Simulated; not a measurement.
# GaHSnK, PBE0 with spin-orbit coupling: a self-consistent calculation at fixed positions

Program: an electronic-structure code (development build), plane waves with its own PAW datasets. The cell is a known structure type with other elements put in, then strained and with its atoms displaced. It was generated, and needn't be a real material.

## Input

Lengths are in Å, energies in eV and positions fractional. Keys for the starting density, mixing and convergence are left out.

```yaml
crystal:
  lattice:
    - [4.726336, -0.02831, 0.00734]
    - [-2.387685, 4.131072, -0.023113]
    - [0.008673, -0.026531, 5.625671]
  atoms:
    - { symbol: Ga, position: [0.630808, 0.278884, 0.585576] }
    - { symbol: H, position: [0.733084, 0.349841, 0.909849] }
    - { symbol: Sn, position: [0.341562, 0.639826, 0.47305] }
    - { symbol: K, position: [0.007849, 0.026601, 0.996482] }
kpoints:
  mp_grid: { grid: [3, 3, 2], shift: [0, 0, 0] }
magnetization:
  noncollinear: true
  spin_orbit: true
scf:
  occupations: { method: fermi_dirac }
hamiltonian:
  pseudopotentials: { kind: paw_fr }
  xc: pbe0
basis:
  ecutwfc: 420
```

## Result

The hybrid ran on the mesh above. Its free energy and density were then corrected to a 5×5×3 mesh, by adding the change that a PBE run showed between the two meshes.

- Free energy: -11362.9558 eV per cell, -2840.7390 eV per atom (its zero depends on the PAW datasets)
- Valence electrons: 37
- k-points at the start of the run: 10
- Spin: spinor wavefunctions, with every site's spin moment under 0.01 μB

Electrons near each atom are the smooth valence density's integral over a sphere (radii in Å: Ga 1.40, H 0.66, Sn 1.40, K 1.40). The spheres may overlap, only waves up to 11 Å⁻¹ are summed, and the values aren't ionic charges.

| Atom | Electrons |
|---|---|
| Ga 1 | 11.88 |
| H 2 | 0.61 |
| Sn 3 | 12.17 |
| K 4 | 7.83 |

Long-wave Fourier components of the smooth valence density, as its integral over the cell times exp(-iG·r), in electrons:

| h k l | d, Å | Re | Im |
|---|---|---|---|
| 0 0 1 | 5.625 | -13.3 | 4.57 |
| 1 -1 0 | 4.120 | -3.71 | 1.50 |
| 0 1 0 | 4.117 | -2.72 | -4.21 |
| 1 0 0 | 4.078 | -6.46 | -0.31 |
| 0 1 -1 | 3.337 | 5.73 | -0.08 |
| 1 -1 1 | 3.336 | 18.1 | -4.19 |
| 1 -1 -1 | 3.312 | 6.78 | 1.12 |
| 0 1 1 | 3.307 | 18.3 | -0.09 |
| 1 0 -1 | 3.305 | 20.9 | 4.15 |
| 1 0 1 | 3.298 | 10.4 | -0.79 |
| 0 0 2 | 2.813 | 16.5 | -4.23 |
| 1 -2 0 | 2.386 | 17.2 | -4.90 |
| 2 -1 0 | 2.363 | 18.2 | -0.97 |
| 1 1 0 | 2.361 | 17.1 | 3.85 |

This state isn't known to be the ground state.
